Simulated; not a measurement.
# ZrC, r2SCAN: a self-consistent calculation at fixed positions

Program: an electronic-structure code (development build), plane waves with its own PAW datasets. The cell is a crystal's, with a point defect. It was generated, and needn't be a real material.

## Input

Lengths are in Å, energies in eV and positions fractional. Keys for the starting density, mixing and convergence are left out.

```yaml
crystal:
  lattice:
    - [0.069166, 2.205547, 2.269283]
    - [2.25523, 0.010616, 2.327833]
    - [2.236348, 2.245214, 0.029498]
  atoms:
    - { symbol: Zr, position: [0.059638, 0.903291, 0.080545] }
    - { symbol: C, position: [0.59695, 0.44064, 0.433109] }
kpoints:
  mp_grid: { grid: [7, 7, 7], shift: [0.0, 0.5, 0.5] }
magnetization:
  spin_polarized: false
scf:
  occupations: { method: gaussian, width: 0.1865 }
  lower_state_search: "off"
hamiltonian:
  pseudopotentials: { kind: paw }
  xc: r2scan
basis:
  ecutwfc: 500
```

## Result

- Free energy: -4447.2973 eV per cell, -2223.6486 eV per atom (its zero depends on the PAW datasets)
- Energy extrapolated to zero smearing: -4447.2972 eV per cell
- Valence electrons: 16
- k-points at the start of the run: 172
- Spin: not polarised

Electrons near each atom are the smooth valence density's integral over a sphere (radii in Å: Zr 1.40, C 1.06). The spheres may overlap, only waves up to 11 Å⁻¹ are summed, and the values aren't ionic charges.

| Atom | Electrons |
|---|---|
| Zr 1 | 10.88 |
| C 2 | 4.24 |

Long-wave Fourier components of the smooth valence density, as its integral over the cell times exp(-iG·r), in electrons:

| h k l | d, Å | Re | Im |
|---|---|---|---|
| 1 1 1 | 2.626 | 2.76 | -1.77 |
| 0 1 0 | 2.608 | 2.13 | 2.09 |
| 0 0 1 | 2.581 | 2.40 | -3.30 |
| 1 0 0 | 2.519 | 2.78 | -0.59 |
| 1 1 0 | 2.282 | 5.69 | 0.50 |
| 1 0 1 | 2.220 | 4.09 | -3.22 |
| 0 1 1 | 2.209 | 4.92 | 1.60 |
| 1 2 1 | 1.620 | 2.24 | 0.96 |
| 0 1 -1 | 1.602 | 1.41 | 1.55 |
| 1 1 2 | 1.584 | 1.70 | -0.83 |
| 2 1 1 | 1.581 | 1.87 | -1.22 |
| 1 0 -1 | 1.557 | 1.88 | -0.28 |
| 1 -1 0 | 1.548 | 1.14 | -1.70 |
| 1 2 0 | 1.386 | 0.39 | 0.74 |

This state isn't known to be the ground state.
